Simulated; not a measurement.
# O5Ba2SbBi, PBE: a self-consistent calculation at fixed positions

Program: an electronic-structure code (development build), plane waves with its own PAW datasets. The cell is a crystal's, with a point defect. It was generated, and needn't be a real material.

## Input

Lengths are in Å, energies in eV and positions fractional. Keys for the starting density, mixing and convergence are left out.

```yaml
crystal:
  lattice:
    - [6.209352, 0.020511, -0.01334]
    - [3.105751, 5.362161, -0.05556]
    - [3.082951, 1.741627, 5.055033]
  atoms:
    - { symbol: O, position: [0.233348, 0.296609, 0.723207] }
    - { symbol: O, position: [0.721901, 0.227278, 0.303669] }
    - { symbol: O, position: [0.296886, 0.723434, 0.231775] }
    - { symbol: O, position: [0.267325, 0.770559, 0.704986] }
    - { symbol: O, position: [0.706802, 0.266349, 0.765305] }
    - { symbol: Ba, position: [0.252652, 0.253744, 0.264586] }
    - { symbol: Ba, position: [0.744896, 0.738924, 0.746874] }
    - { symbol: Sb, position: [0.499102, 0.503951, 0.500901] }
    - { symbol: Bi, position: [0.003811, 0.999667, 0.997573] }
kpoints:
  mp_grid: { grid: [4, 4, 4], shift: [0.0, 0.0, 0.0] }
magnetization:
  spin_polarized: false
scf:
  occupations: { method: fermi_dirac }
  lower_state_search: "off"
hamiltonian:
  pseudopotentials: { kind: paw }
  xc: pbe
basis:
  ecutwfc: 420
```

## Result

- Free energy: -33621.3487 eV per cell, -3735.7054 eV per atom (its zero depends on the PAW datasets)
- Energy extrapolated to zero smearing: -33621.3403 eV per cell
- Valence electrons: 80
- k-points at the start of the run: 36
- Spin: not polarised

Electrons near each atom are the smooth valence density's integral over a sphere (radii in Å: O 0.95, Ba 1.40, Sb 1.40, Bi 1.40). The spheres may overlap, only waves up to 11 Å⁻¹ are summed, and the values aren't ionic charges.

| Atom | Electrons |
|---|---|
| O 1 | 5.62 |
| O 2 | 5.63 |
| O 3 | 5.63 |
| O 4 | 5.65 |
| O 5 | 5.63 |
| Ba 6 | 7.33 |
| Ba 7 | 7.33 |
| Sb 8 | 13.40 |
| Bi 9 | 12.71 |

Long-wave Fourier components of the smooth valence density, as its integral over the cell times exp(-iG·r), in electrons:

| h k l | d, Å | Re | Im |
|---|---|---|---|
| 0 1 0 | 5.080 | -2.64 | -4.99 |
| 0 0 1 | 5.077 | -4.35 | 5.74 |
| 1 0 0 | 5.052 | -4.90 | -5.76 |
| 1 1 1 | 5.047 | 0.27 | -5.29 |
| 1 1 0 | 4.426 | 26.1 | 0.76 |
| 1 0 1 | 4.394 | 15.6 | 1.77 |
| 0 1 1 | 4.339 | 15.6 | -0.02 |
| 0 1 -1 | 3.131 | 19.4 | 2.22 |
| 2 1 1 | 3.105 | 20.0 | -0.63 |
| 1 0 -1 | 3.099 | 19.8 | -0.40 |
| 1 2 1 | 3.098 | 19.7 | 1.36 |
| 1 -1 0 | 3.089 | 10.9 | 1.84 |
| 1 1 2 | 3.086 | 10.8 | -0.06 |
| 1 2 0 | 2.668 | 5.05 | 4.29 |

This state isn't known to be the ground state.
